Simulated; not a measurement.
# Co3Ru, LDA: a self-consistent calculation at fixed positions

Program: an electronic-structure code (development build), plane waves with its own PAW datasets. The cell is a crystal's, with a point defect. It was generated, and needn't be a real material.

## Input

Lengths are in Å, energies in eV and positions fractional. Keys for the starting density, mixing and convergence are left out.

```yaml
crystal:
  lattice:
    - [-1.790695, 3.576341, 1.783159]
    - [1.743972, -1.785863, 3.514981]
    - [1.755368, 1.775857, -0.010701]
  atoms:
    - { symbol: Co, position: [0.983016, 0.003749, 0.993239] }
    - { symbol: Co, position: [0.984957, 0.495952, 0.492822] }
    - { symbol: Co, position: [0.497672, 0.748457, 0.775686] }
    - { symbol: Ru, position: [0.507856, 0.257385, 0.269107] }
kpoints:
  mp_grid: { grid: [5, 4, 7], shift: [0.0, 0.0, 0.5] }
magnetization:
  spin_polarized: false
scf:
  occupations: { method: fermi_dirac }
  lower_state_search: "off"
hamiltonian:
  pseudopotentials: { kind: paw }
  xc: lda
basis:
  ecutwfc: 420
```

## Result

- Free energy: -20946.0281 eV per cell, -5236.5070 eV per atom (its zero depends on the PAW datasets)
- Energy extrapolated to zero smearing: -20945.9122 eV per cell
- Valence electrons: 67
- k-points at the start of the run: 71
- Spin: not polarised

Electrons near each atom are the smooth valence density's integral over a sphere (radii in Å: Co 1.39, Ru 1.40). The spheres may overlap, only waves up to 11 Å⁻¹ are summed, and the values aren't ionic charges.

| Atom | Electrons |
|---|---|
| Co 1 | 17.17 |
| Co 2 | 17.24 |
| Co 3 | 17.27 |
| Ru 4 | 15.70 |

Long-wave Fourier components of the smooth valence density, as its integral over the cell times exp(-iG·r), in electrons:

| h k l | d, Å | Re | Im |
|---|---|---|---|
| 0 1 0 | 4.244 | -0.71 | 1.55 |
| 1 0 0 | 4.124 | 2.17 | 3.28 |
| 1 -1 0 | 3.257 | -0.18 | 3.61 |
| 1 1 0 | 2.728 | 1.19 | -3.71 |
| 1 0 1 | 2.393 | -0.36 | -3.38 |
| 0 0 1 | 2.387 | 0.87 | 3.38 |
| 1 -1 1 | 2.143 | 3.65 | 5.27 |
| 0 2 0 | 2.122 | 3.73 | 0.44 |
| 0 1 1 | 2.115 | 3.89 | 3.43 |
| 2 0 0 | 2.062 | 34.9 | 3.60 |
| 0 1 -1 | 2.047 | 34.9 | 1.26 |
| 1 -2 0 | 2.038 | 34.8 | 2.11 |
| 1 1 1 | 2.030 | 34.3 | 0.22 |
| 2 -1 0 | 1.997 | 0.34 | -3.13 |

This state isn't known to be the ground state.
